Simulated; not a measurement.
# Hg4Sb4S8, PBEsol: a self-consistent calculation at fixed positions

Program: an electronic-structure code (development build), plane waves with its own PAW datasets. The cell is a known structure type with other elements put in, then strained and with its atoms displaced. It was generated, and needn't be a real material.

## Input

Lengths are in Å, energies in eV and positions fractional. Keys for the starting density, mixing and convergence are left out.

```yaml
crystal:
  lattice:
    - [5.777952, -0.08629, -0.053373]
    - [-1.44338, 5.865037, -0.070605]
    - [-1.689676, -2.797836, 11.885766]
  atoms:
    - { symbol: Hg, position: [0.555929, 0.308917, 0.644445] }
    - { symbol: Hg, position: [0.44389, 0.711294, 0.326546] }
    - { symbol: Hg, position: [0.073179, 0.264381, 0.901087] }
    - { symbol: Hg, position: [0.887363, 0.716027, 0.066046] }
    - { symbol: Sb, position: [0.608152, 0.245068, 0.167985] }
    - { symbol: Sb, position: [0.390244, 0.776823, 0.850798] }
    - { symbol: Sb, position: [0.060497, 0.22757, 0.400483] }
    - { symbol: Sb, position: [0.934627, 0.790762, 0.583641] }
    - { symbol: S, position: [0.438815, 0.795392, 0.12205] }
    - { symbol: S, position: [0.612639, 0.206225, 0.91658] }
    - { symbol: S, position: [0.991429, 0.229165, 0.177991] }
    - { symbol: S, position: [0.00246, 0.792743, 0.823713] }
    - { symbol: S, position: [0.630523, 0.227281, 0.383164] }
    - { symbol: S, position: [0.410682, 0.777149, 0.624729] }
    - { symbol: S, position: [0.962494, 0.81808, 0.344741] }
    - { symbol: S, position: [0.971648, 0.191625, 0.627409] }
kpoints:
  mp_grid: { grid: [4, 3, 2], shift: [0.5, 0.5, 0.0] }
magnetization:
  spin_polarized: false
scf:
  occupations: { method: fermi_dirac }
  lower_state_search: "off"
hamiltonian:
  pseudopotentials: { kind: paw }
  xc: pbesol
basis:
  ecutwfc: 420
```

## Result

- Free energy: -87382.7777 eV per cell, -5461.4236 eV per atom (its zero depends on the PAW datasets)
- Energy extrapolated to zero smearing: -87382.6545 eV per cell
- Valence electrons: 188
- k-points at the start of the run: 12
- Spin: not polarised

Electrons near each atom are the smooth valence density's integral over a sphere (radii in Å: Hg 1.40, Sb 1.40, S 1.32). The spheres may overlap, only waves up to 11 Å⁻¹ are summed, and the values aren't ionic charges.

| Atom | Electrons |
|---|---|
| Hg 1 | 18.44 |
| Hg 2 | 18.44 |
| Hg 3 | 18.46 |
| Hg 4 | 18.42 |
| Sb 5 | 13.13 |
| Sb 6 | 13.10 |
| Sb 7 | 13.06 |
| Sb 8 | 12.94 |
| S 9 | 5.14 |
| S 10 | 5.17 |
| S 11 | 5.38 |
| S 12 | 5.35 |
| S 13 | 5.25 |
| S 14 | 5.08 |
| S 15 | 5.26 |
| S 16 | 5.28 |

Long-wave Fourier components of the smooth valence density, as its integral over the cell times exp(-iG·r), in electrons:

| h k l | d, Å | Re | Im |
|---|---|---|---|
| 0 0 1 | 11.828 | 2.73 | -2.10 |
| 0 0 2 | 5.914 | -1.55 | 2.27 |
| 0 1 -1 | 5.681 | -9.86 | 3.28 |
| 0 1 0 | 5.665 | 1.33 | -0.38 |
| 1 0 0 | 5.473 | 3.23 | 8.07 |
| 1 0 -1 | 5.404 | 0.82 | -3.69 |
| 0 1 -2 | 4.709 | -0.09 | -3.28 |
| 0 1 1 | 4.681 | 5.95 | 5.32 |
| 1 -1 0 | 4.672 | 0.97 | 3.20 |
| 1 0 1 | 4.622 | 17.8 | 5.83 |
| 1 0 -2 | 4.499 | -4.17 | -1.47 |
| 1 -1 1 | 4.389 | 1.56 | 1.82 |
| 1 -1 -1 | 4.303 | -18.9 | -0.77 |
| 0 0 3 | 3.943 | 13.0 | 14.7 |

This state isn't known to be the ground state.
